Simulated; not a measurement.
# Mg2C2O6, a composed functional: a self-consistent calculation at fixed positions

Program: an electronic-structure code (development build), plane waves with its own PAW datasets. The cell is a slab in vacuum. It was generated, and needn't be a real material.

## Input

Lengths are in Å, energies in eV and positions fractional. Keys for the starting density, mixing and convergence are left out.

```yaml
crystal:
  lattice:
    - [4.680071, 0.0, 0.0]
    - [-2.581672, 5.229997, 0.0]
    - [0.0, 0.0, 20.20892843]
  atoms:
    - { symbol: Mg, position: [0.159264, 0.936363, 0.48082454] }
    - { symbol: Mg, position: [0.81487, 0.331273, 0.57842373] }
    - { symbol: C, position: [0.47918, 0.64079, 0.52774282] }
    - { symbol: C, position: [0.786478, 0.20676, 0.43126004] }
    - { symbol: O, position: [0.310441, 0.56786, 0.57939383] }
    - { symbol: O, position: [0.783953, 0.648681, 0.53272463] }
    - { symbol: O, position: [0.370303, 0.688755, 0.47828186] }
    - { symbol: O, position: [0.337183, 0.090583, 0.56539225] }
    - { symbol: O, position: [0.526271, 0.239095, 0.42060617] }
    - { symbol: O, position: [0.883328, 0.179186, 0.48180514] }
kpoints:
  mp_grid: { grid: [4, 4, 1], shift: [0.5, 0.5, 0.0] }
magnetization:
  spin_polarized: false
scf:
  occupations: { method: methfessel_paxton, width: 0.0136 }
  lower_state_search: "off"
hamiltonian:
  pseudopotentials: { kind: paw }
  xc: { exchange: r2scan, correlation: pbe }
efield:
  axis: 3
  dipole_correction: true
  amplitude: 0.243
basis:
  ecutwfc: 500
```

## Result

- Free energy: -7764.8168 eV per cell, -776.4817 eV per atom (its zero depends on the PAW datasets)
- Energy extrapolated to zero smearing: -7764.8169 eV per cell
- Valence electrons: 64
- k-points at the start of the run: 8
- Spin: not polarised

Electrons near each atom are the smooth valence density's integral over a sphere (radii in Å: Mg 1.40, C 1.06, O 0.95). The spheres may overlap, only waves up to 11 Å⁻¹ are summed, and the values aren't ionic charges.

| Atom | Electrons |
|---|---|
| Mg 1 | 9.33 |
| Mg 2 | 8.98 |
| C 3 | 5.96 |
| C 4 | 5.38 |
| O 5 | 6.02 |
| O 6 | 5.88 |
| O 7 | 6.13 |
| O 8 | 5.55 |
| O 9 | 5.80 |
| O 10 | 6.11 |

Long-wave Fourier components of the smooth valence density, as its integral over the cell times exp(-iG·r), in electrons:

| h k l | d, Å | Re | Im |
|---|---|---|---|
| 0 0 1 | 20.209 | -59.6 | 4.62 |
| 0 0 2 | 10.104 | 47.6 | -7.93 |
| 0 0 3 | 6.736 | -31.2 | 8.98 |
| 0 1 0 | 5.230 | -0.49 | -6.08 |
| 0 1 1 | 5.063 | -1.37 | -0.34 |
| 0 1 -1 | 5.063 | 1.09 | 9.25 |
| 0 0 4 | 5.052 | 14.4 | -7.45 |
| 0 1 2 | 4.645 | 3.92 | 8.43 |
| 0 1 -2 | 4.645 | -0.24 | -8.64 |
| 1 -1 0 | 4.343 | -9.05 | -4.53 |
| 1 -1 1 | 4.247 | 6.69 | 3.25 |
| 1 -1 -1 | 4.247 | 8.87 | 4.96 |
| 1 0 0 | 4.197 | -3.44 | -1.22 |
| 0 1 3 | 4.131 | -6.40 | -16.2 |

This state isn't known to be the ground state.
